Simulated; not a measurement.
# AgGd, PBE: a self-consistent calculation at fixed positions

Program: an electronic-structure code (development build), plane waves with its own PAW datasets. The cell is disordered. It was generated, and needn't be a real material.

## Input

Lengths are in Å, energies in eV and positions fractional. Keys for the starting density, mixing and convergence are left out.

```yaml
crystal:
  lattice:
    - [3.787284, 0.435822, 0.55957]
    - [0.164958, 3.818874, 0.092597]
    - [0.321519, -0.106644, 3.799598]
  atoms:
    - { symbol: Ag, position: [0.853344, 0.858625, 0.007878] }
    - { symbol: Gd, position: [0.507507, 0.409198, 0.582359] }
kpoints:
  mp_grid: { grid: [5, 5, 5], shift: [0.5, 0.5, 0.0] }
magnetization:
  spin_polarized: false
scf:
  occupations: { method: fermi_dirac }
  lower_state_search: "off"
hamiltonian:
  pseudopotentials: { kind: paw }
  xc: pbe
basis:
  ecutwfc: 420
```

## Result

- Free energy: -16915.9738 eV per cell, -8457.9869 eV per atom (its zero depends on the PAW datasets)
- Energy extrapolated to zero smearing: -16915.5268 eV per cell
- Valence electrons: 37
- k-points at the start of the run: 63
- Spin: not polarised

Electrons near each atom are the smooth valence density's integral over a sphere (radii in Å: Ag 1.40, Gd 1.40). The spheres may overlap, only waves up to 11 Å⁻¹ are summed, and the values aren't ionic charges.

| Atom | Electrons |
|---|---|
| Ag 1 | 18.13 |
| Gd 2 | 15.85 |

Long-wave Fourier components of the smooth valence density, as its integral over the cell times exp(-iG·r), in electrons:

| h k l | d, Å | Re | Im |
|---|---|---|---|
| 0 1 0 | 3.772 | -1.26 | 4.60 |
| 0 0 1 | 3.715 | 3.74 | 5.37 |
| 1 0 0 | 3.705 | -3.56 | 12.1 |
| 1 0 1 | 2.984 | 16.9 | 3.98 |
| 1 1 0 | 2.889 | 5.94 | 17.0 |
| 0 1 -1 | 2.698 | 11.3 | 17.8 |
| 0 1 1 | 2.599 | 16.7 | 8.77 |
| 1 1 1 | 2.465 | -10.9 | 10.3 |
| 1 -1 0 | 2.451 | 17.6 | -4.71 |
| 1 0 -1 | 2.368 | 13.2 | 12.2 |
| 1 -1 1 | 2.233 | 6.18 | 6.95 |
| 1 1 -1 | 2.132 | -6.28 | 2.26 |
| 1 -1 -1 | 1.899 | 1.54 | 1.28 |
| 0 2 0 | 1.886 | 0.94 | 13.0 |

This state isn't known to be the ground state.
